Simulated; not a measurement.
# Fe3S3I3, a composed functional: a self-consistent calculation at fixed positions

Program: an electronic-structure code (development build), plane waves with its own PAW datasets. The cell is a known structure type with other elements put in, then strained and with its atoms displaced. It was generated, and needn't be a real material.

## Input

Lengths are in Å, energies in eV and positions fractional. Keys for the starting density, mixing and convergence are left out.

```yaml
crystal:
  lattice:
    - [5.060348, 8.805332, 0.027846]
    - [-5.084228, 8.819119, 0.015411]
    - [0.00484, 0.009721, 3.985708]
  atoms:
    - { symbol: Fe, position: [0.804234, 0.362413, 0.46746] }
    - { symbol: Fe, position: [0.400491, 0.783961, 0.455489] }
    - { symbol: Fe, position: [0.879514, 0.7582, 0.469837] }
    - { symbol: S, position: [0.190594, 0.191359, 0.442243] }
    - { symbol: S, position: [0.207771, 0.57137, 0.540875] }
    - { symbol: S, position: [0.638547, 0.177671, 0.478254] }
    - { symbol: I, position: [0.486373, 0.980148, 0.021208] }
    - { symbol: I, position: [0.985564, 0.502692, 0.99937] }
    - { symbol: I, position: [0.509003, 0.51376, 0.048498] }
kpoints:
  mp_grid: { grid: [2, 2, 5], shift: [0.5, 0.0, 0.0] }
magnetization:
  spin_polarized: false
scf:
  occupations: { method: fermi_dirac }
  lower_state_search: "off"
hamiltonian:
  pseudopotentials: { kind: paw }
  xc: { exchange: { slater: 0.38, rpw86: 0.62 }, correlation: pbe }
total_charge: -1
basis:
  ecutwfc: 420
```

## Result

- Free energy: -38431.0447 eV per cell, -4270.1161 eV per atom (its zero depends on the PAW datasets)
- Energy extrapolated to zero smearing: -38430.4253 eV per cell
- Valence electrons: 118
- k-points at the start of the run: 10
- Spin: not polarised

Electrons near each atom are the smooth valence density's integral over a sphere (radii in Å: Fe 1.40, S 1.32, I 1.40). The spheres may overlap, only waves up to 11 Å⁻¹ are summed, and the values aren't ionic charges.

| Atom | Electrons |
|---|---|
| Fe 1 | 14.76 |
| Fe 2 | 14.83 |
| Fe 3 | 14.82 |
| S 4 | 4.87 |
| S 5 | 4.89 |
| S 6 | 4.86 |
| I 7 | 14.90 |
| I 8 | 14.89 |
| I 9 | 14.91 |

Long-wave Fourier components of the smooth valence density, as its integral over the cell times exp(-iG·r), in electrons:

| h k l | d, Å | Re | Im |
|---|---|---|---|
| 1 1 0 | 8.812 | -12.6 | -15.5 |
| 0 1 0 | 8.802 | -22.3 | 14.3 |
| 1 0 0 | 8.782 | -12.1 | 10.6 |
| 1 2 0 | 5.090 | -25.8 | -5.34 |
| 2 1 0 | 5.078 | -29.8 | 16.8 |
| 1 -1 0 | 5.072 | -29.8 | -3.46 |
| 2 2 0 | 4.406 | 12.9 | -22.3 |
| 0 2 0 | 4.401 | 7.61 | 11.2 |
| 2 0 0 | 4.391 | 25.7 | 28.4 |
| 0 0 1 | 3.986 | -12.3 | -14.8 |
| 1 1 1 | 3.638 | -20.1 | 0.90 |
| 1 0 1 | 3.636 | -12.0 | -3.20 |
| 0 1 1 | 3.631 | -3.67 | -6.13 |
| 0 1 -1 | 3.630 | -8.47 | -8.77 |

This state isn't known to be the ground state.
